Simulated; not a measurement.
# Se12Zr4, LDA: a self-consistent calculation at fixed positions

Program: an electronic-structure code (development build), plane waves with its own PAW datasets. The cell is a known structure type with other elements put in, at an estimated volume. It was generated, and needn't be a real material.

## Input

Lengths are in Å, energies in eV and positions fractional. Keys for the starting density, mixing and convergence are left out.

```yaml
crystal:
  lattice:
    - [5.540566, 0.0, 0.0]
    - [0.0, 8.060474, 0.0]
    - [0.0, 0.0, 8.95698]
  atoms:
    - { symbol: Se, position: [0.25, 0.3598, 0.1641] }
    - { symbol: Se, position: [0.25, 0.1402, 0.6641] }
    - { symbol: Se, position: [0.75, 0.6402, 0.8359] }
    - { symbol: Se, position: [0.75, 0.8598, 0.3359] }
    - { symbol: Se, position: [0.25, 0.55, 0.3778] }
    - { symbol: Se, position: [0.25, 0.95, 0.8778] }
    - { symbol: Se, position: [0.75, 0.45, 0.6222] }
    - { symbol: Se, position: [0.75, 0.05, 0.1222] }
    - { symbol: Se, position: [0.25, 0.7367, 0.5697] }
    - { symbol: Se, position: [0.25, 0.7633, 0.0697] }
    - { symbol: Se, position: [0.75, 0.2633, 0.4303] }
    - { symbol: Se, position: [0.75, 0.2367, 0.9303] }
    - { symbol: Zr, position: [0.25, 0.464, 0.8259] }
    - { symbol: Zr, position: [0.25, 0.036, 0.3259] }
    - { symbol: Zr, position: [0.75, 0.536, 0.1741] }
    - { symbol: Zr, position: [0.75, 0.964, 0.6741] }
kpoints:
  mp_grid: { grid: [3, 3, 2], shift: [0.5, 0.0, 0.0] }
magnetization:
  spin_polarized: false
scf:
  occupations: { method: fermi_dirac, width: 0.0446 }
  lower_state_search: "off"
hamiltonian:
  pseudopotentials: { kind: paw }
  xc: lda
basis:
  ecutwfc: 420
```

## Result

- Free energy: -80911.9728 eV per cell, -5056.9983 eV per atom (its zero depends on the PAW datasets)
- Energy extrapolated to zero smearing: -80911.9672 eV per cell
- Valence electrons: 240
- k-points at the start of the run: 8
- Spin: not polarised

Electrons near each atom are the smooth valence density's integral over a sphere (radii in Å: Se 1.40, Zr 1.40). The spheres may overlap, only waves up to 11 Å⁻¹ are summed, and the values aren't ionic charges.

| Atom | Electrons |
|---|---|
| Se 1 | 14.98 |
| Se 2 | 14.98 |
| Se 3 | 14.98 |
| Se 4 | 14.98 |
| Se 5 | 15.08 |
| Se 6 | 15.08 |
| Se 7 | 15.08 |
| Se 8 | 15.08 |
| Se 9 | 15.00 |
| Se 10 | 15.00 |
| Se 11 | 15.00 |
| Se 12 | 15.00 |
| Zr 13 | 9.58 |
| Zr 14 | 9.58 |
| Zr 15 | 9.58 |
| Zr 16 | 9.58 |

Long-wave Fourier components of the smooth valence density, as its integral over the cell times exp(-iG·r), in electrons:

| h k l | d, Å | Re | Im |
|---|---|---|---|
| 0 1 1 | 5.992 | 7.74 | 0.00 |
| 0 1 -1 | 5.992 | 7.74 | 0.00 |
| 1 1 0 | 4.566 | 20.8 | 0.00 |
| 1 -1 0 | 4.566 | -20.8 | 0.00 |
| 0 0 2 | 4.479 | -8.18 | 0.00 |
| 1 1 1 | 4.068 | 33.2 | 0.00 |
| 1 1 -1 | 4.068 | -33.2 | 0.00 |
| 1 -1 1 | 4.068 | 33.2 | 0.00 |
| 1 -1 -1 | 4.068 | -33.2 | 0.00 |
| 0 2 0 | 4.030 | 8.48 | 0.00 |
| 0 1 2 | 3.915 | -5.78 | 0.00 |
| 0 1 -2 | 3.915 | 5.78 | 0.00 |
| 0 2 1 | 3.675 | 13.5 | 0.00 |
| 0 2 -1 | 3.675 | -13.5 | 0.00 |

This state isn't known to be the ground state.
